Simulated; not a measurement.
# TeIBi, PBE with spin-orbit coupling: a self-consistent calculation at fixed positions

Program: an electronic-structure code (development build), plane waves with its own PAW datasets. The cell is strained, with displaced atoms. It was generated, and needn't be a real material.

## Input

Lengths are in Å, energies in eV and positions fractional. Keys for the starting density, mixing and convergence are left out.

```yaml
crystal:
  lattice:
    - [4.489451, 0.073438, -0.002204]
    - [-2.181127, 3.692784, -0.006607]
    - [-0.003466, -0.014, 7.000911]
  atoms:
    - { symbol: Te, position: [0.654618, 0.358339, 0.441334] }
    - { symbol: I, position: [0.334861, 0.678923, 0.732731] }
    - { symbol: Bi, position: [0.998514, 0.996281, 0.974812] }
kpoints:
  mp_grid: { grid: [5, 5, 3], shift: [0.5, 0.0, 0.0] }
magnetization:
  noncollinear: true
  spin_orbit: true
scf:
  occupations: { method: fermi_dirac }
hamiltonian:
  pseudopotentials: { kind: paw_fr }
  xc: pbe
basis:
  ecutwfc: 420
```

## Result

- Free energy: -26935.6626 eV per cell, -8978.5542 eV per atom (its zero depends on the PAW datasets)
- Energy extrapolated to zero smearing: -26935.6326 eV per cell
- Valence electrons: 48
- k-points at the start of the run: 38
- Spin: spinor wavefunctions, with every site's spin moment under 0.01 μB

Electrons near each atom are the smooth valence density's integral over a sphere (radii in Å: Te 1.40, I 1.40, Bi 1.40). The spheres may overlap, only waves up to 11 Å⁻¹ are summed, and the values aren't ionic charges.

| Atom | Electrons |
|---|---|
| Te 1 | 13.95 |
| I 2 | 15.00 |
| Bi 3 | 12.78 |

Long-wave Fourier components of the smooth valence density, as its integral over the cell times exp(-iG·r), in electrons:

| h k l | d, Å | Re | Im |
|---|---|---|---|
| 0 0 1 | 7.001 | -2.16 | 11.9 |
| 1 0 0 | 3.903 | -2.61 | -0.97 |
| 1 -1 0 | 3.789 | -0.10 | -0.93 |
| 0 1 0 | 3.728 | -2.43 | 2.29 |
| 0 0 2 | 3.500 | 5.45 | 7.60 |
| 1 0 -1 | 3.413 | 2.31 | -4.80 |
| 1 0 1 | 3.405 | 27.4 | -8.98 |
| 1 -1 1 | 3.334 | -0.50 | 4.41 |
| 1 -1 -1 | 3.331 | 24.5 | 11.7 |
| 0 1 -1 | 3.296 | 27.6 | 7.50 |
| 0 1 1 | 3.285 | 2.39 | 5.47 |
| 1 0 -2 | 2.610 | 13.5 | 12.6 |
| 1 0 2 | 2.602 | 1.24 | 12.4 |
| 1 -1 2 | 2.573 | 16.0 | -11.3 |

This state isn't known to be the ground state.
